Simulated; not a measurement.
# ScSb, r2SCAN: a self-consistent calculation at fixed positions

Program: an electronic-structure code (development build), plane waves with its own PAW datasets. The cell matches entry 1539490 of the Crystallography Open Database, at 1.034 times its volume per atom.

## Input

Lengths are in Å, energies in eV and positions fractional. Keys for the starting density, mixing and convergence are left out.

```yaml
crystal:
  lattice:
    - [0.0, 2.952008, 2.952008]
    - [2.952008, 0.0, 2.952008]
    - [2.952008, 2.952008, 0.0]
  atoms:
    - { symbol: Sc, position: [0.5, 0.5, 0.5] }
    - { symbol: Sb, position: [0.0, 0.0, 0.0] }
kpoints:
  mp_grid: { grid: [5, 5, 5], shift: [0.0, 0.0, 0.0] }
magnetization:
  spin_polarized: false
scf:
  occupations: { method: fermi_dirac }
  lower_state_search: "off"
hamiltonian:
  pseudopotentials: { kind: paw }
  xc: r2scan
basis:
  ecutwfc: 500
```

## Result

- Free energy: -8641.9745 eV per cell, -4320.9872 eV per atom (its zero depends on the PAW datasets)
- Energy extrapolated to zero smearing: -8641.9688 eV per cell
- Valence electrons: 26
- k-points at the start of the run: 10
- Spin: not polarised

Electrons near each atom are the smooth valence density's integral over a sphere (radii in Å: Sc 1.40, Sb 1.40). The spheres may overlap, only waves up to 11 Å⁻¹ are summed, and the values aren't ionic charges.

| Atom | Electrons |
|---|---|
| Sc 1 | 9.41 |
| Sb 2 | 13.33 |

Long-wave Fourier components of the smooth valence density, as its integral over the cell times exp(-iG·r), in electrons:

| h k l | d, Å | Re | Im |
|---|---|---|---|
| 0 1 0 | 3.409 | 2.98 | 0.00 |
| 1 0 0 | 3.409 | 2.98 | 0.00 |
| 1 1 1 | 3.409 | 2.98 | 0.00 |
| 0 0 1 | 3.409 | 2.98 | 0.00 |
| 0 1 1 | 2.952 | 14.9 | 0.00 |
| 1 0 1 | 2.952 | 14.9 | 0.00 |
| 1 1 0 | 2.952 | 14.9 | 0.00 |
| 1 2 1 | 2.087 | 10.4 | 0.00 |
| 2 1 1 | 2.087 | 10.4 | 0.00 |
| 0 1 -1 | 2.087 | 10.4 | 0.00 |
| 1 0 -1 | 2.087 | 10.4 | 0.00 |
| 1 1 2 | 2.087 | 10.4 | 0.00 |
| 1 -1 0 | 2.087 | 10.4 | 0.00 |
| 0 2 1 | 1.780 | 1.54 | 0.00 |

This state isn't known to be the ground state.
